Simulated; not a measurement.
# S4ZnIn2, Hartree-Fock: a self-consistent calculation at fixed positions

Program: an electronic-structure code (development build), plane waves with its own PAW datasets. The cell is strained, with displaced atoms. It was generated, and needn't be a real material.

## Input

Lengths are in Å, energies in eV and positions fractional. Keys for the starting density, mixing and convergence are left out.

```yaml
crystal:
  lattice:
    - [3.759536, 0.113778, 0.054598]
    - [-1.781234, 3.302612, -0.050051]
    - [-1.671737, 0.978649, 11.836313]
  atoms:
    - { symbol: S, position: [0.443551, 0.524676, 0.374061] }
    - { symbol: S, position: [0.307436, 0.69726, 0.887128] }
    - { symbol: S, position: [0.88821, 0.170633, 0.613364] }
    - { symbol: S, position: [0.039127, 0.957639, 0.120037] }
    - { symbol: Zn, position: [0.356667, 0.600361, 0.191262] }
    - { symbol: In, position: [0.159775, 0.831897, 0.499352] }
    - { symbol: In, position: [0.963256, 0.053717, 0.810251] }
kpoints:
  mp_grid: { grid: [3, 3, 1], shift: [0, 0, 0] }
magnetization:
  spin_polarized: false
scf:
  occupations: { method: cold, width: 0.065 }
hamiltonian:
  pseudopotentials: { kind: paw }
  xc: hf
basis:
  ecutwfc: 420
```

## Result

The hybrid ran on the mesh above. Its free energy and density were then corrected to a 5×5×2 mesh, by adding the change that a PBE run showed between the two meshes.

- Free energy: -17915.6551 eV per cell, -2559.3793 eV per atom (its zero depends on the PAW datasets)
- Valence electrons: 62
- k-points at the start of the run: 5
- Spin: not polarised

Electrons near each atom are the smooth valence density's integral over a sphere (radii in Å: S 1.32, Zn 1.40, In 1.40). The spheres may overlap, only waves up to 11 Å⁻¹ are summed, and the values aren't ionic charges.

| Atom | Electrons |
|---|---|
| S 1 | 5.49 |
| S 2 | 5.54 |
| S 3 | 5.60 |
| S 4 | 5.51 |
| Zn 5 | 11.53 |
| In 6 | 11.27 |
| In 7 | 11.65 |

Long-wave Fourier components of the smooth valence density, as its integral over the cell times exp(-iG·r), in electrons:

| h k l | d, Å | Re | Im |
|---|---|---|---|
| 0 0 1 | 11.866 | -3.32 | -0.14 |
| 0 0 2 | 5.933 | -3.19 | 0.08 |
| 0 0 3 | 3.955 | -25.6 | 0.86 |
| 1 0 0 | 3.354 | 8.34 | -14.9 |
| 0 1 0 | 3.345 | 5.09 | 11.2 |
| 1 0 -1 | 3.293 | 7.13 | -11.7 |
| 0 1 1 | 3.288 | 6.94 | 12.5 |
| 1 -1 -1 | 3.173 | 4.09 | 8.39 |
| 1 0 1 | 3.166 | -10.4 | 14.4 |
| 1 -1 0 | 3.163 | 5.56 | 10.7 |
| 0 1 -1 | 3.155 | -9.13 | -15.4 |
| 1 0 -2 | 3.018 | 3.91 | -3.22 |
| 0 1 2 | 3.017 | 4.14 | 6.70 |
| 1 -1 -2 | 2.976 | -9.73 | -17.8 |

This state isn't known to be the ground state.
